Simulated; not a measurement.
# C2PtRb2Ca2H2Br2, a composed functional: a self-consistent calculation at fixed positions

Program: an electronic-structure code (development build), plane waves with its own PAW datasets. The cell is a stack of two films. It was generated, and needn't be a real material.

## Input

Lengths are in Å, energies in eV and positions fractional. Keys for the starting density, mixing and convergence are left out.

```yaml
crystal:
  lattice:
    - [4.693119, 0.034437, 0.026418]
    - [-1.397144, -4.527729, 0.037892]
    - [0.075106, -0.140534, 13.326572]
  atoms:
    - { symbol: C, position: [0.238193, 0.43395, 0.446268] }
    - { symbol: C, position: [0.234367, 0.43516, 0.059847] }
    - { symbol: Pt, position: [0.241886, 0.435642, 0.25573] }
    - { symbol: Rb, position: [0.91291, 0.774923, 0.393675] }
    - { symbol: Rb, position: [0.580402, 0.112599, 0.113732] }
    - { symbol: Ca, position: [0.519893, 0.289424, 0.540322] }
    - { symbol: Ca, position: [0.024173, 0.789661, 0.870378] }
    - { symbol: H, position: [0.027271, 0.280755, 0.933455] }
    - { symbol: H, position: [0.519785, 0.780458, 0.933198] }
    - { symbol: Br, position: [0.513471, 0.276961, 0.782486] }
    - { symbol: Br, position: [0.011473, 0.781861, 0.627635] }
kpoints:
  mp_grid: { grid: [4, 4, 2], shift: [0.0, 0.0, 0.5] }
magnetization:
  spin_polarized: false
scf:
  occupations: { method: fermi_dirac }
  lower_state_search: "off"
hamiltonian:
  pseudopotentials: { kind: paw }
  xc: { exchange: r2scan, correlation: pbesol }
basis:
  ecutwfc: 500
```

## Result

- Free energy: -28899.8044 eV per cell, -2627.2549 eV per atom (its zero depends on the PAW datasets)
- Energy extrapolated to zero smearing: -28899.7047 eV per cell
- Valence electrons: 80
- k-points at the start of the run: 16
- Spin: not polarised

Electrons near each atom are the smooth valence density's integral over a sphere (radii in Å: C 1.06, Pt 1.40, Rb 1.40, Ca 1.40, H 0.66, Br 1.40). The spheres may overlap, only waves up to 11 Å⁻¹ are summed, and the values aren't ionic charges.

| Atom | Electrons |
|---|---|
| C 1 | 3.36 |
| C 2 | 3.05 |
| Pt 3 | 16.70 |
| Rb 4 | 7.55 |
| Rb 5 | 7.52 |
| Ca 6 | 8.56 |
| Ca 7 | 8.23 |
| H 8 | 0.54 |
| H 9 | 0.57 |
| Br 10 | 6.13 |
| Br 11 | 6.15 |

Long-wave Fourier components of the smooth valence density, as its integral over the cell times exp(-iG·r), in electrons:

| h k l | d, Å | Re | Im |
|---|---|---|---|
| 0 0 1 | 13.324 | -5.15 | -9.61 |
| 0 0 2 | 6.662 | -5.38 | 3.06 |
| 0 1 0 | 4.517 | -13.4 | -6.23 |
| 1 0 0 | 4.474 | 0.94 | -14.7 |
| 0 0 3 | 4.441 | -8.88 | 8.61 |
| 0 1 1 | 4.305 | -1.85 | 12.1 |
| 1 0 1 | 4.263 | -12.5 | 0.55 |
| 0 1 -1 | 4.251 | 12.7 | -11.9 |
| 1 0 -1 | 4.220 | 11.2 | -2.17 |
| 1 -1 0 | 3.804 | 6.91 | -7.05 |
| 0 1 2 | 3.775 | -4.27 | -0.94 |
| 1 0 2 | 3.744 | -0.67 | 22.7 |
| 0 1 -2 | 3.703 | 19.5 | 4.41 |
| 1 0 -2 | 3.685 | -4.09 | -2.69 |

This state isn't known to be the ground state.
